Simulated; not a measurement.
# Ga6Hf4, r2SCAN with spin-orbit coupling: a self-consistent calculation at fixed positions

Program: an electronic-structure code (development build), plane waves with its own PAW datasets. The cell is strained, with displaced atoms. It was generated, and needn't be a real material.

## Input

Lengths are in Å, energies in eV and positions fractional. Keys for the starting density, mixing and convergence are left out.

```yaml
crystal:
  lattice:
    - [-4.650137, -0.053856, 2.693495]
    - [4.668968, 0.0147, 2.725852]
    - [0.059109, 6.566548, 2.660907]
  atoms:
    - { symbol: Ga, position: [0.632189, 0.61632, 0.989564] }
    - { symbol: Ga, position: [0.37466, 0.88511, 0.486117] }
    - { symbol: Hf, position: [0.771845, 0.142591, 0.110695] }
    - { symbol: Hf, position: [0.184104, 0.857936, 0.908731] }
    - { symbol: Hf, position: [0.907957, 0.041289, 0.611474] }
    - { symbol: Hf, position: [0.59407, 0.465112, 0.389275] }
    - { symbol: Ga, position: [0.212279, 0.575387, 0.221269] }
    - { symbol: Ga, position: [0.788536, 0.414889, 0.762567] }
    - { symbol: Ga, position: [0.332496, 0.485919, 0.743925] }
    - { symbol: Ga, position: [0.226891, 0.064149, 0.249936] }
kpoints:
  mp_grid: { grid: [4, 4, 3], shift: [0.5, 0.5, 0.5] }
magnetization:
  noncollinear: true
  spin_orbit: true
scf:
  occupations: { method: gaussian, width: 0.2985 }
hamiltonian:
  pseudopotentials: { kind: paw_fr }
  xc: r2scan
basis:
  ecutwfc: 500
```

## Result

- Free energy: -85560.1522 eV per cell, -8556.0152 eV per atom (its zero depends on the PAW datasets)
- Energy extrapolated to zero smearing: -85560.0648 eV per cell
- Valence electrons: 182
- k-points at the start of the run: 24
- Spin: spinor wavefunctions, with every site's spin moment under 0.01 μB

Electrons near each atom are the smooth valence density's integral over a sphere (radii in Å: Ga 1.40, Hf 1.40). The spheres may overlap, only waves up to 11 Å⁻¹ are summed, and the values aren't ionic charges.

| Atom | Electrons |
|---|---|
| Ga 1 | 12.68 |
| Ga 2 | 12.57 |
| Hf 3 | 24.10 |
| Hf 4 | 24.14 |
| Hf 5 | 24.00 |
| Hf 6 | 24.12 |
| Ga 7 | 12.57 |
| Ga 8 | 12.49 |
| Ga 9 | 12.48 |
| Ga 10 | 12.65 |

Long-wave Fourier components of the smooth valence density, as its integral over the cell times exp(-iG·r), in electrons:

| h k l | d, Å | Re | Im |
|---|---|---|---|
| 0 0 1 | 6.585 | 4.45 | -2.35 |
| 1 -1 0 | 4.659 | 1.62 | -4.81 |
| 0 1 0 | 4.433 | 6.73 | -1.54 |
| 1 0 0 | 4.430 | -1.96 | 5.25 |
| 0 1 1 | 4.418 | -8.41 | 13.0 |
| 1 0 1 | 4.374 | 11.4 | 15.6 |
| 1 -1 -1 | 3.830 | -18.6 | -9.00 |
| 1 -1 1 | 3.777 | -22.8 | 1.22 |
| 0 0 2 | 3.292 | -1.34 | -1.07 |
| 1 0 -1 | 3.231 | 8.93 | -18.6 |
| 0 1 -1 | 3.216 | 12.6 | 5.64 |
| 0 1 2 | 3.200 | -4.06 | -13.2 |
| 1 0 2 | 3.167 | 16.8 | -10.3 |
| 1 1 1 | 2.709 | 2.23 | 10.1 |

This state isn't known to be the ground state.
